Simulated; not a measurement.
# Ru2Te4, a composed functional +U: a self-consistent calculation at fixed positions

Program: an electronic-structure code (development build), plane waves with its own PAW datasets. The cell is strained, with displaced atoms. It was generated, and needn't be a real material.

## Input

Lengths are in Å, energies in eV and positions fractional. Keys for the starting density, mixing and convergence are left out.

```yaml
crystal:
  lattice:
    - [5.16371, 0.106546, 0.063146]
    - [0.128953, 6.387125, 0.226157]
    - [0.047875, 0.14167, 4.08512]
  atoms:
    - { symbol: Ru, position: [0.017976, 0.014409, 0.992693] }
    - { symbol: Ru, position: [0.520615, 0.498946, 0.5105] }
    - { symbol: Te, position: [0.238423, 0.370587, 0.027709] }
    - { symbol: Te, position: [0.813904, 0.647765, 0.979042] }
    - { symbol: Te, position: [0.692472, 0.144616, 0.516919] }
    - { symbol: Te, position: [0.274465, 0.882626, 0.516837] }
kpoints:
  mp_grid: { grid: [4, 3, 5], shift: [0.5, 0.0, 0.0] }
magnetization:
  spin_polarized: false
scf:
  occupations: { method: fermi_dirac, width: 0.013 }
  lower_state_search: "off"
hamiltonian:
  pseudopotentials: { kind: paw }
  xc: { exchange: rpbe, correlation: lda }
  hubbard:
    projectors: all-electron-ortho-atomic
    sites: [{ species: Te, l: p, u_eff: 7.19 }]
basis:
  ecutwfc: 420
```

## Result

- Free energy: -40044.0061 eV per cell, -6674.0010 eV per atom (its zero depends on the PAW datasets)
- Energy extrapolated to zero smearing: -40044.0061 eV per cell
- Valence electrons: 96
- k-points at the start of the run: 30
- Spin: not polarised

Electrons near each atom are the smooth valence density's integral over a sphere (radii in Å: Ru 1.40, Te 1.40). The spheres may overlap, only waves up to 11 Å⁻¹ are summed, and the values aren't ionic charges.

| Atom | Electrons |
|---|---|
| Ru 1 | 15.30 |
| Ru 2 | 15.29 |
| Te 3 | 14.35 |
| Te 4 | 14.34 |
| Te 5 | 14.46 |
| Te 6 | 14.38 |

Eigenvalues of the Hubbard occupation matrices (for one spin):

- Te 3 5p: 0.55 0.76 0.78
- Te 4 5p: 0.57 0.74 0.83
- Te 5 5p: 0.60 0.71 0.82
- Te 6 5p: 0.53 0.77 0.78

Long-wave Fourier components of the smooth valence density, as its integral over the cell times exp(-iG·r), in electrons:

| h k l | d, Å | Re | Im |
|---|---|---|---|
| 0 1 0 | 6.372 | 0.90 | -1.98 |
| 1 0 0 | 5.160 | -0.53 | -1.43 |
| 1 1 0 | 4.090 | 15.9 | 0.91 |
| 0 0 1 | 4.077 | -0.14 | 3.34 |
| 1 -1 0 | 3.934 | 17.1 | -7.12 |
| 0 1 1 | 3.547 | -8.22 | 2.96 |
| 0 1 -1 | 3.331 | -3.58 | -0.50 |
| 1 0 1 | 3.233 | 27.3 | -3.06 |
| 0 2 0 | 3.186 | 15.5 | -1.07 |
| 1 0 -1 | 3.165 | 32.5 | -2.30 |
| 1 1 1 | 2.981 | -24.7 | 4.83 |
| 1 -1 -1 | 2.869 | 23.5 | 3.89 |
| 1 1 -1 | 2.802 | -26.1 | 0.42 |
| 1 -1 1 | 2.795 | 28.1 | 1.72 |

This state isn't known to be the ground state.
